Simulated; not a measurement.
# C6Ga, PBE: a self-consistent calculation at fixed positions

Program: an electronic-structure code (development build), plane waves with its own PAW datasets. The cell is a known structure type with other elements put in, then strained and with its atoms displaced. It was generated, and needn't be a real material.

## Input

Lengths are in Å, energies in eV and positions fractional. Keys for the starting density, mixing and convergence are left out.

```yaml
crystal:
  lattice:
    - [4.3748, 6.4e-05, -0.004122]
    - [6.4e-05, 4.280228, 0.005811]
    - [-0.004122, 0.005811, 4.316768]
  atoms:
    - { symbol: C, position: [0.196714, 0.541465, 0.523284] }
    - { symbol: C, position: [0.497406, 0.205395, 0.469251] }
    - { symbol: C, position: [0.777484, 0.488721, 0.486199] }
    - { symbol: C, position: [0.495805, 0.788318, 0.489883] }
    - { symbol: C, position: [0.519523, 0.513951, 0.175842] }
    - { symbol: C, position: [0.488731, 0.519956, 0.826257] }
    - { symbol: Ga, position: [0.983861, 0.010128, 0.974946] }
kpoints:
  mp_grid: { grid: [4, 4, 4], shift: [0.5, 0.5, 0.0] }
magnetization:
  spin_polarized: false
scf:
  occupations: { method: fermi_dirac }
  lower_state_search: "off"
hamiltonian:
  pseudopotentials: { kind: paw }
  xc: pbe
basis:
  ecutwfc: 420
```

## Result

- Free energy: -5269.2686 eV per cell, -752.7527 eV per atom (its zero depends on the PAW datasets)
- Energy extrapolated to zero smearing: -5269.2125 eV per cell
- Valence electrons: 37
- k-points at the start of the run: 32
- Spin: not polarised

Electrons near each atom are the smooth valence density's integral over a sphere (radii in Å: C 1.06, Ga 1.40). The spheres may overlap, only waves up to 11 Å⁻¹ are summed, and the values aren't ionic charges.

| Atom | Electrons |
|---|---|
| C 1 | 3.62 |
| C 2 | 3.61 |
| C 3 | 3.73 |
| C 4 | 3.79 |
| C 5 | 3.93 |
| C 6 | 3.81 |
| Ga 7 | 11.50 |

Long-wave Fourier components of the smooth valence density, as its integral over the cell times exp(-iG·r), in electrons:

| h k l | d, Å | Re | Im |
|---|---|---|---|
| 1 0 0 | 4.375 | 0.07 | 1.19 |
| 0 0 1 | 4.317 | 1.38 | 1.07 |
| 0 1 0 | 4.280 | 0.25 | 0.52 |
| 1 0 -1 | 3.076 | 9.40 | -1.09 |
| 1 0 1 | 3.070 | 10.9 | 3.04 |
| 1 1 0 | 3.059 | 12.0 | -0.28 |
| 1 -1 0 | 3.059 | 10.4 | 1.52 |
| 0 1 1 | 3.043 | 9.70 | 0.36 |
| 0 1 -1 | 3.035 | 10.4 | -1.95 |
| 1 -1 -1 | 2.500 | 12.9 | 0.46 |
| 1 1 1 | 2.497 | 10.3 | 1.57 |
| 1 1 -1 | 2.495 | 11.3 | -1.25 |
| 1 -1 1 | 2.492 | 10.7 | 2.90 |
| 2 0 0 | 2.187 | 10.3 | 1.12 |

This state isn't known to be the ground state.
